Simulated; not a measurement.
# Sr2Cd10, B3LYP: a self-consistent calculation at fixed positions

Program: an electronic-structure code (development build), plane waves with its own PAW datasets. The system is an isolated atom, molecule or cluster in a periodic box.

## Input

Lengths are in Å, energies in eV and positions fractional. Keys for the starting density, mixing and convergence are left out.

```yaml
crystal:
  lattice:
    - [13.971882, 0.0, 0.0]
    - [0.0, 13.971882, 0.0]
    - [0.0, 0.0, 13.971882]
  atoms:
    - { symbol: Sr, position: [0.5, 0.5, 0.5] }
    - { symbol: Cd, position: [0.5, 0.322279159, 0.324746211] }
    - { symbol: Cd, position: [0.5, 0.677720841, 0.324746211] }
    - { symbol: Cd, position: [0.31641732, 0.322279159, 0.429283559] }
    - { symbol: Cd, position: [0.68358268, 0.677720841, 0.429283559] }
    - { symbol: Cd, position: [0.68358268, 0.6136248, 0.632208999] }
    - { symbol: Cd, position: [0.5, 0.6136248, 0.736746347] }
    - { symbol: Cd, position: [0.68358268, 0.322279159, 0.429283559] }
    - { symbol: Cd, position: [0.68358268, 0.3863752, 0.632208999] }
    - { symbol: Cd, position: [0.31641732, 0.6136248, 0.632208999] }
    - { symbol: Cd, position: [0.31641732, 0.3863752, 0.632208999] }
    - { symbol: Sr, position: [0.31641732, 0.5, 0.25402977] }
kpoints:
  mp_grid: { grid: [1, 1, 1], shift: [0, 0, 0] }
magnetization:
  spin_polarized: false
scf:
  occupations: { method: gaussian, width: 0.0483 }
hamiltonian:
  pseudopotentials: { kind: paw }
  xc: b3lyp
basis:
  ecutwfc: 420
```

## Result

- Free energy: -89790.6599 eV per cell, -7482.5550 eV per atom (its zero depends on the PAW datasets)
- Valence electrons: 220
- k-points at the start of the run: 1
- Spin: not polarised

Electrons near each atom are the smooth valence density's integral over a sphere (radii in Å: Sr 1.40, Cd 1.40). The spheres may overlap, only waves up to 11 Å⁻¹ are summed, and the values aren't ionic charges.

| Atom | Electrons |
|---|---|
| Sr 1 | 7.96 |
| Cd 2 | 18.68 |
| Cd 3 | 18.65 |
| Cd 4 | 18.67 |
| Cd 5 | 18.65 |
| Cd 6 | 18.68 |
| Cd 7 | 18.66 |
| Cd 8 | 18.65 |
| Cd 9 | 18.64 |
| Cd 10 | 18.65 |
| Cd 11 | 18.64 |
| Sr 12 | 7.89 |

Long-wave Fourier components of the smooth valence density, as its integral over the cell times exp(-iG·r), in electrons:

| h k l | d, Å | Re | Im |
|---|---|---|---|
| 0 0 1 | 13.972 | -135 | 7.79 |
| 0 1 0 | 13.972 | -136 | -4.83 |
| 1 0 0 | 13.972 | -128 | 9.31 |
| 0 1 1 | 9.880 | 59.9 | -8.02 |
| 0 1 -1 | 9.880 | 99.9 | 37.0 |
| 1 0 1 | 9.880 | 69.4 | -9.57 |
| 1 0 -1 | 9.880 | 70.5 | -21.3 |
| 1 1 0 | 9.880 | 61.8 | -5.10 |
| 1 -1 0 | 9.880 | 93.4 | 5.94 |
| 1 1 1 | 8.067 | -8.26 | 16.6 |
| 1 1 -1 | 8.067 | -47.6 | -13.9 |
| 1 -1 1 | 8.067 | -66.4 | 13.6 |
| 1 -1 -1 | 8.067 | -45.0 | 9.70 |
| 0 0 2 | 6.986 | -11.6 | -3.16 |

This state isn't known to be the ground state.
